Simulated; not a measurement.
# PtK2Cl6, a composed functional: a self-consistent calculation at fixed positions

Program: an electronic-structure code (development build), plane waves with its own PAW datasets. The cell is disordered. It was generated, and needn't be a real material.

## Input

Lengths are in Å, energies in eV and positions fractional. Keys for the starting density, mixing and convergence are left out.

```yaml
crystal:
  lattice:
    - [5.056559, -0.513947, 0.817572]
    - [0.217717, 6.739786, -0.682593]
    - [-0.205539, -1.107616, 6.951883]
  atoms:
    - { symbol: Pt, position: [0.830573, 0.472304, 0.349835] }
    - { symbol: K, position: [0.161343, 0.94412, 0.006316] }
    - { symbol: K, position: [0.859526, 0.994641, 0.547882] }
    - { symbol: Cl, position: [0.017757, 0.516463, 0.704837] }
    - { symbol: Cl, position: [0.550816, 0.628492, 0.712654] }
    - { symbol: Cl, position: [0.624618, 0.36308, 0.893672] }
    - { symbol: Cl, position: [0.140543, 0.412323, 0.995559] }
    - { symbol: Cl, position: [0.382992, 0.286063, 0.508609] }
    - { symbol: Cl, position: [0.609048, 0.704885, 0.149156] }
kpoints:
  mp_grid: { grid: [4, 3, 3], shift: [0.0, 0.5, 0.5] }
magnetization:
  spin_polarized: false
scf:
  occupations: { method: gaussian, width: 0.1153 }
  lower_state_search: "off"
hamiltonian:
  pseudopotentials: { kind: paw }
  xc: { exchange: pbe, correlation: lyp }
basis:
  ecutwfc: 420
```

## Result

- Free energy: -22071.8618 eV per cell, -2452.4291 eV per atom (its zero depends on the PAW datasets)
- Energy extrapolated to zero smearing: -22071.8213 eV per cell
- Valence electrons: 78
- k-points at the start of the run: 19
- Spin: not polarised

Electrons near each atom are the smooth valence density's integral over a sphere (radii in Å: Pt 1.40, K 1.40, Cl 1.28). The spheres may overlap, only waves up to 11 Å⁻¹ are summed, and the values aren't ionic charges.

| Atom | Electrons |
|---|---|
| Pt 1 | 16.51 |
| K 2 | 7.79 |
| K 3 | 7.81 |
| Cl 4 | 6.13 |
| Cl 5 | 6.20 |
| Cl 6 | 6.16 |
| Cl 7 | 6.11 |
| Cl 8 | 6.18 |
| Cl 9 | 6.16 |

Long-wave Fourier components of the smooth valence density, as the integral over the cell of the density times exp(-iG·r), in electrons:

| h k l | d, Å | Re | Im |
|---|---|---|---|
| 0 0 1 | 6.751 | -3.89 | -0.08 |
| 0 1 0 | 6.543 | -23.3 | -2.71 |
| 0 1 -1 | 5.418 | 2.93 | 1.51 |
| 1 0 0 | 5.088 | 6.50 | 13.1 |
| 1 0 1 | 4.337 | 4.86 | -16.8 |
| 0 1 1 | 4.206 | 4.20 | 8.17 |
| 1 -1 0 | 4.115 | 3.34 | -9.59 |
| 1 -1 1 | 4.005 | -6.91 | 4.61 |
| 1 1 0 | 3.925 | -2.36 | -12.9 |
| 1 0 -1 | 3.836 | -9.99 | -9.32 |
| 1 1 -1 | 3.471 | 16.2 | -10.4 |
| 0 0 2 | 3.376 | 7.18 | 3.67 |
| 0 1 -2 | 3.359 | 4.50 | 4.70 |
| 1 1 1 | 3.320 | -6.57 | 0.95 |

This state isn't known to be the ground state.
